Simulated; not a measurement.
# Mn5Au5Sb5, a composed functional: a self-consistent calculation at fixed positions

Program: an electronic-structure code (development build), plane waves with its own PAW datasets. The cell is a slab in vacuum. It was generated, and needn't be a real material.

## Input

Lengths are in Å, energies in eV and positions fractional. Keys for the starting density, mixing and convergence are left out.

```yaml
crystal:
  lattice:
    - [4.593007, 0.0, 0.0]
    - [2.310416, 3.967098, 0.0]
    - [0.0, 0.0, 33.52241522]
  atoms:
    - { symbol: Mn, position: [0.691925, 0.841423, 0.30917446], spin: 4.5 }
    - { symbol: Mn, position: [0.01306, 0.114074, 0.41601687], spin: 4.5 }
    - { symbol: Mn, position: [0.439383, 0.409547, 0.52476621], spin: 4.5 }
    - { symbol: Mn, position: [0.734801, 0.771841, 0.64731369], spin: 4.5 }
    - { symbol: Mn, position: [0.131391, 0.072112, 0.74643832], spin: -4.5 }
    - { symbol: Au, position: [0.435316, 0.417243, 0.2847318] }
    - { symbol: Au, position: [0.671753, 0.714685, 0.38499502] }
    - { symbol: Au, position: [0.030347, 0.095187, 0.4980554] }
    - { symbol: Au, position: [0.384661, 0.365487, 0.61352401] }
    - { symbol: Au, position: [0.769909, 0.707371, 0.71443187] }
    - { symbol: Sb, position: [0.132233, 0.097734, 0.25356168] }
    - { symbol: Sb, position: [0.395417, 0.392626, 0.36832666] }
    - { symbol: Sb, position: [0.767408, 0.742784, 0.47573755] }
    - { symbol: Sb, position: [0.988389, 0.088856, 0.58030362] }
    - { symbol: Sb, position: [0.35882, 0.405074, 0.69729908] }
kpoints:
  mp_grid: { grid: [5, 5, 1], shift: [0.0, 0.0, 0.0] }
magnetization:
  spin_polarized: true
scf:
  occupations: { method: fermi_dirac }
hamiltonian:
  pseudopotentials: { kind: paw }
  xc:
    exchange: { pbe: { weight: 1.0, kappa: 0.48, mu: 0.1517 } }
    correlation: lyp
efield:
  axis: 3
  dipole_correction: true
basis:
  ecutwfc: 420
```

## Result

- Free energy: -116506.2550 eV per cell, -7767.0837 eV per atom (its zero depends on the PAW datasets)
- Energy extrapolated to zero smearing: -116506.1124 eV per cell
- Valence electrons: 245
- k-points at the start of the run: 13
- Spin: collinear

Electrons near each atom are the smooth valence density's integral over a sphere (radii in Å: Mn 1.40, Au 1.40, Sb 1.40). The spheres may overlap, only waves up to 11 Å⁻¹ are summed, and the values aren't ionic charges. The spin moments are the program's own, from other spheres that don't overlap.

| Atom | Electrons | Spin moment, μB |
|---|---|---|
| Mn 1 | 14.14 | 3.75 |
| Mn 2 | 14.02 | 3.93 |
| Mn 3 | 14.05 | 3.84 |
| Mn 4 | 14.30 | 3.66 |
| Mn 5 | 13.89 | -4.09 |
| Au 6 | 17.96 | 0.07 |
| Au 7 | 18.10 | 0.10 |
| Au 8 | 18.09 | 0.10 |
| Au 9 | 17.93 | 0.09 |
| Au 10 | 18.20 | 0.04 |
| Sb 11 | 13.01 | -0.07 |
| Sb 12 | 13.27 | 0.00 |
| Sb 13 | 13.17 | 0.01 |
| Sb 14 | 13.11 | 0.00 |
| Sb 15 | 13.31 | 0.01 |

Long-wave Fourier components of the smooth valence density, as its integral over the cell times exp(-iG·r), in electrons:

| h k l | d, Å | Re | Im |
|---|---|---|---|
| 0 0 1 | 33.522 | -141 | 0.52 |
| 0 0 2 | 16.761 | -24.1 | 2.01 |
| 0 0 3 | 11.174 | 49.7 | -5.40 |
| 0 0 4 | 8.381 | 22.4 | 4.35 |
| 0 0 5 | 6.705 | -34.3 | 1.51 |
| 0 0 6 | 5.587 | -14.1 | -6.13 |
| 0 0 7 | 4.789 | 12.4 | 6.22 |
| 0 0 8 | 4.190 | 45.8 | -4.70 |
| 1 1 0 | 3.981 | -7.58 | 3.15 |
| 1 0 0 | 3.969 | -7.49 | 6.43 |
| 0 1 0 | 3.967 | 0.81 | -9.73 |
| 1 1 1 | 3.953 | -8.85 | -15.0 |
| 1 1 -1 | 3.953 | 2.47 | 4.22 |
| 1 0 1 | 3.941 | 2.82 | 1.62 |

This state isn't known to be the ground state.
